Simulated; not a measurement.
# Hg2Cl8K2, LDA: a self-consistent calculation at fixed positions

Program: an electronic-structure code (development build), plane waves with its own PAW datasets. The cell is a known structure type with other elements put in, then strained and with its atoms displaced. It was generated, and needn't be a real material.

## Input

Lengths are in Å, energies in eV and positions fractional. Keys for the starting density, mixing and convergence are left out.

```yaml
crystal:
  lattice:
    - [0.003628, 6.964141, 0.004092]
    - [6.788538, 0.003628, -0.050433]
    - [3.452161, 3.479334, -7.77717]
  atoms:
    - { symbol: Hg, position: [0.373812, 0.148921, 0.723458] }
    - { symbol: Hg, position: [0.647208, 0.914311, 0.21357] }
    - { symbol: Cl, position: [0.692836, 0.357786, 0.608358] }
    - { symbol: Cl, position: [0.834476, 0.714724, 0.113908] }
    - { symbol: Cl, position: [0.24749, 0.006323, 0.554433] }
    - { symbol: Cl, position: [0.597484, 0.217641, 0.052376] }
    - { symbol: Cl, position: [0.271764, 0.641317, 0.454249] }
    - { symbol: Cl, position: [0.089502, 0.291739, 0.950196] }
    - { symbol: Cl, position: [0.731893, 0.929253, 0.4255] }
    - { symbol: Cl, position: [0.453086, 0.796475, 0.927479] }
    - { symbol: K, position: [0.876431, 0.612418, 0.764372] }
    - { symbol: K, position: [0.060796, 0.38983, 0.255717] }
kpoints:
  mp_grid: { grid: [3, 3, 3], shift: [0.5, 0.5, 0.5] }
magnetization:
  spin_polarized: false
scf:
  occupations: { method: fermi_dirac, width: 0.0121 }
  lower_state_search: "off"
hamiltonian:
  pseudopotentials: { kind: paw }
  xc: lda
basis:
  ecutwfc: 420
```

## Result

- Free energy: -38396.9869 eV per cell, -3199.7489 eV per atom (its zero depends on the PAW datasets)
- Energy extrapolated to zero smearing: -38396.9800 eV per cell
- Valence electrons: 114
- k-points at the start of the run: 14
- Spin: not polarised

Electrons near each atom are the smooth valence density's integral over a sphere (radii in Å: Hg 1.40, Cl 1.28, K 1.40). The spheres may overlap, only waves up to 11 Å⁻¹ are summed, and the values aren't ionic charges.

| Atom | Electrons |
|---|---|
| Hg 1 | 18.54 |
| Hg 2 | 19.11 |
| Cl 3 | 6.21 |
| Cl 4 | 6.40 |
| Cl 5 | 6.07 |
| Cl 6 | 6.30 |
| Cl 7 | 6.03 |
| Cl 8 | 6.08 |
| Cl 9 | 6.19 |
| Cl 10 | 6.07 |
| K 11 | 7.83 |
| K 12 | 7.81 |

Long-wave Fourier components of the smooth valence density, as its integral over the cell times exp(-iG·r), in electrons:

| h k l | d, Å | Re | Im |
|---|---|---|---|
| 0 0 1 | 7.753 | 1.47 | 0.28 |
| 1 0 0 | 6.356 | -16.7 | 7.26 |
| 1 0 1 | 6.350 | 24.0 | 4.35 |
| 0 1 1 | 6.252 | 17.5 | -4.71 |
| 0 1 0 | 6.185 | 17.9 | -2.74 |
| 1 1 1 | 4.864 | 1.47 | 1.24 |
| 1 -1 0 | 4.858 | -8.83 | 0.68 |
| 1 0 -1 | 4.153 | -20.3 | 13.2 |
| 1 0 2 | 4.148 | 14.3 | 1.44 |
| 0 1 2 | 4.142 | -14.7 | -3.40 |
| 1 1 2 | 4.138 | 44.0 | 0.29 |
| 1 -1 -1 | 4.138 | -41.1 | 4.76 |
| 1 1 0 | 4.102 | -41.4 | 3.50 |
| 1 -1 1 | 4.096 | 42.9 | 11.1 |

This state isn't known to be the ground state.
